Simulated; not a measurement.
# Ir2SiF6, PBE: a self-consistent calculation at fixed positions

Program: an electronic-structure code (development build), plane waves with its own PAW datasets. The cell is a known structure type with other elements put in, at an estimated volume. It was generated, and needn't be a real material.

## Input

Lengths are in Å, energies in eV and positions fractional. Keys for the starting density, mixing and convergence are left out.

```yaml
crystal:
  lattice:
    - [2.961537, 5.129532, 0.0]
    - [-2.961537, 5.129532, 0.0]
    - [0.0, 0.0, 4.911318]
  atoms:
    - { symbol: Ir, position: [0.33333, 0.33334, 0.33] }
    - { symbol: Ir, position: [0.66667, 0.66666, 0.67] }
    - { symbol: Si, position: [0.0, 0.0, 0.0] }
    - { symbol: F, position: [0.139, 0.722, 0.799] }
    - { symbol: F, position: [0.139, 0.139, 0.799] }
    - { symbol: F, position: [0.722, 0.139, 0.799] }
    - { symbol: F, position: [0.861, 0.278, 0.201] }
    - { symbol: F, position: [0.278, 0.861, 0.201] }
    - { symbol: F, position: [0.861, 0.861, 0.201] }
kpoints:
  mp_grid: { grid: [4, 4, 4], shift: [0.0, 0.0, 0.0] }
magnetization:
  spin_polarized: false
scf:
  occupations: { method: fermi_dirac }
  lower_state_search: "off"
hamiltonian:
  pseudopotentials: { kind: paw }
  xc: pbe
basis:
  ecutwfc: 420
```

## Result

- Free energy: -29346.4180 eV per cell, -3260.7131 eV per atom (its zero depends on the PAW datasets)
- Energy extrapolated to zero smearing: -29346.0264 eV per cell
- Valence electrons: 80
- k-points at the start of the run: 13
- Spin: not polarised

Electrons near each atom are the smooth valence density's integral over a sphere (radii in Å: Ir 1.40, Si 1.40, F 0.96). The spheres may overlap, only waves up to 11 Å⁻¹ are summed, and the values aren't ionic charges.

| Atom | Electrons |
|---|---|
| Ir 1 | 15.09 |
| Ir 2 | 15.09 |
| Si 3 | 6.95 |
| F 4 | 6.73 |
| F 5 | 6.73 |
| F 6 | 6.73 |
| F 7 | 6.73 |
| F 8 | 6.73 |
| F 9 | 6.73 |

Long-wave Fourier components of the smooth valence density, as its integral over the cell times exp(-iG·r), in electrons:

| h k l | d, Å | Re | Im |
|---|---|---|---|
| 0 1 0 | 5.130 | 2.93 | 0.00 |
| 1 0 0 | 5.130 | 2.93 | 0.00 |
| 1 1 0 | 5.130 | 2.93 | 0.00 |
| 0 0 1 | 4.911 | 0.77 | 0.00 |
| 1 1 1 | 3.547 | 21.6 | 0.00 |
| 1 1 -1 | 3.547 | -0.33 | 0.00 |
| 0 1 1 | 3.547 | -0.33 | 0.00 |
| 0 1 -1 | 3.547 | 21.6 | 0.00 |
| 1 0 1 | 3.547 | -0.33 | 0.00 |
| 1 0 -1 | 3.547 | 21.6 | 0.00 |
| 1 2 0 | 2.962 | 12.4 | 0.00 |
| 1 -1 0 | 2.962 | 12.4 | 0.00 |
| 2 1 0 | 2.962 | 12.4 | 0.00 |
| 0 2 0 | 2.565 | -20.7 | 0.00 |

This state isn't known to be the ground state.
